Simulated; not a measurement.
# Co2Cl2Se2H4S4Mo2, a composed functional: a self-consistent calculation at fixed positions

Program: an electronic-structure code (development build), plane waves with its own PAW datasets. The cell is a stack of two films. It was generated, and needn't be a real material.

## Input

Lengths are in Å, energies in eV and positions fractional. Keys for the starting density, mixing and convergence are left out.

```yaml
crystal:
  lattice:
    - [6.367721, -0.082251, 0.079523]
    - [0.622938, -3.471943, -0.003148]
    - [0.150346, 0.035188, 11.676721]
  atoms:
    - { symbol: Co, position: [0.410095, 0.043393, 0.471575], spin: -3.0 }
    - { symbol: Cl, position: [0.781722, 0.345925, 0.062928] }
    - { symbol: Cl, position: [0.229607, 0.566847, 0.340339] }
    - { symbol: Se, position: [0.678957, 0.024004, 0.355833] }
    - { symbol: Se, position: [0.336805, 0.903971, 0.059885] }
    - { symbol: H, position: [0.838747, 0.836331, 0.345548] }
    - { symbol: H, position: [0.714673, 0.166776, 0.282783] }
    - { symbol: H, position: [0.184892, 0.110398, 0.061426] }
    - { symbol: H, position: [0.285, 0.767137, 0.143226] }
    - { symbol: Co, position: [0.181502, 0.800147, 0.621062], spin: 3.0 }
    - { symbol: S, position: [0.884219, 0.441817, 0.625968] }
    - { symbol: S, position: [0.471577, 0.135646, 0.602387] }
    - { symbol: S, position: [0.227436, 0.769725, 0.800325] }
    - { symbol: S, position: [0.741259, 0.998157, 0.845927] }
    - { symbol: Mo, position: [0.57625, 0.579273, 0.730183], spin: -2.0 }
    - { symbol: Mo, position: [0.393624, 0.1933, 0.891743], spin: 2.0 }
kpoints:
  mp_grid: { grid: [3, 5, 2], shift: [0.5, 0.0, 0.0] }
magnetization:
  spin_polarized: true
scf:
  occupations: { method: fermi_dirac, width: 0.0129 }
hamiltonian:
  pseudopotentials: { kind: paw }
  xc: { exchange: { pbe: 0.21, rpbe: 0.79 }, correlation: pbe }
total_charge: -1
basis:
  ecutwfc: 420
```

## Result

- Free energy: -36953.4053 eV per cell, -2309.5878 eV per atom (its zero depends on the PAW datasets)
- Energy extrapolated to zero smearing: -36953.4035 eV per cell
- Valence electrons: 137
- k-points at the start of the run: 16
- Spin: collinear
- Total spin moment of the cell: about 0.7 μB

Electrons near each atom are the smooth valence density's integral over a sphere (radii in Å: Co 1.39, Cl 1.28, Se 1.40, H 0.66, S 1.32, Mo 1.40). The spheres may overlap, only waves up to 11 Å⁻¹ are summed, and the values aren't ionic charges. The spin moments are the program's own, from other spheres that don't overlap.

| Atom | Electrons | Spin moment, μB |
|---|---|---|
| Co 1 | 17.89 | -0.40 |
| Cl 2 | 6.22 | 0.00 |
| Cl 3 | 6.24 | -0.03 |
| Se 4 | 16.40 | 0.00 |
| Se 5 | 16.34 | 0.00 |
| H 6 | 1.25 | 0.00 |
| H 7 | 1.51 | 0.00 |
| H 8 | 1.30 | 0.00 |
| H 9 | 1.11 | 0.00 |
| Co 10 | 16.70 | 1.33 |
| S 11 | 5.43 | 0.03 |
| S 12 | 7.22 | 0.00 |
| S 13 | 5.91 | 0.01 |
| S 14 | 5.56 | 0.00 |
| Mo 15 | 13.19 | 0.07 |
| Mo 16 | 13.24 | -0.21 |

Long-wave Fourier components of the smooth valence density, as its integral over the cell times exp(-iG·r), in electrons:

| h k l | d, Å | Re | Im |
|---|---|---|---|
| 0 0 1 | 11.674 | -15.0 | 18.7 |
| 1 0 0 | 6.252 | -38.7 | -21.3 |
| 0 0 2 | 5.837 | 10.1 | 1.32 |
| 1 0 1 | 5.572 | 11.0 | -3.40 |
| 1 0 -1 | 5.452 | -8.35 | 2.04 |
| 1 0 2 | 4.323 | -23.8 | -34.6 |
| 1 0 -2 | 4.212 | 7.03 | -2.88 |
| 0 0 3 | 3.891 | 17.4 | -14.3 |
| 0 1 0 | 3.464 | 31.8 | 8.08 |
| 1 0 3 | 3.343 | 16.2 | 22.7 |
| 0 1 -1 | 3.326 | -0.37 | 6.78 |
| 0 1 1 | 3.315 | -15.6 | -17.9 |
| 1 1 0 | 3.307 | -1.24 | -2.04 |
| 1 0 -3 | 3.266 | 0.62 | -8.51 |

This state isn't known to be the ground state.
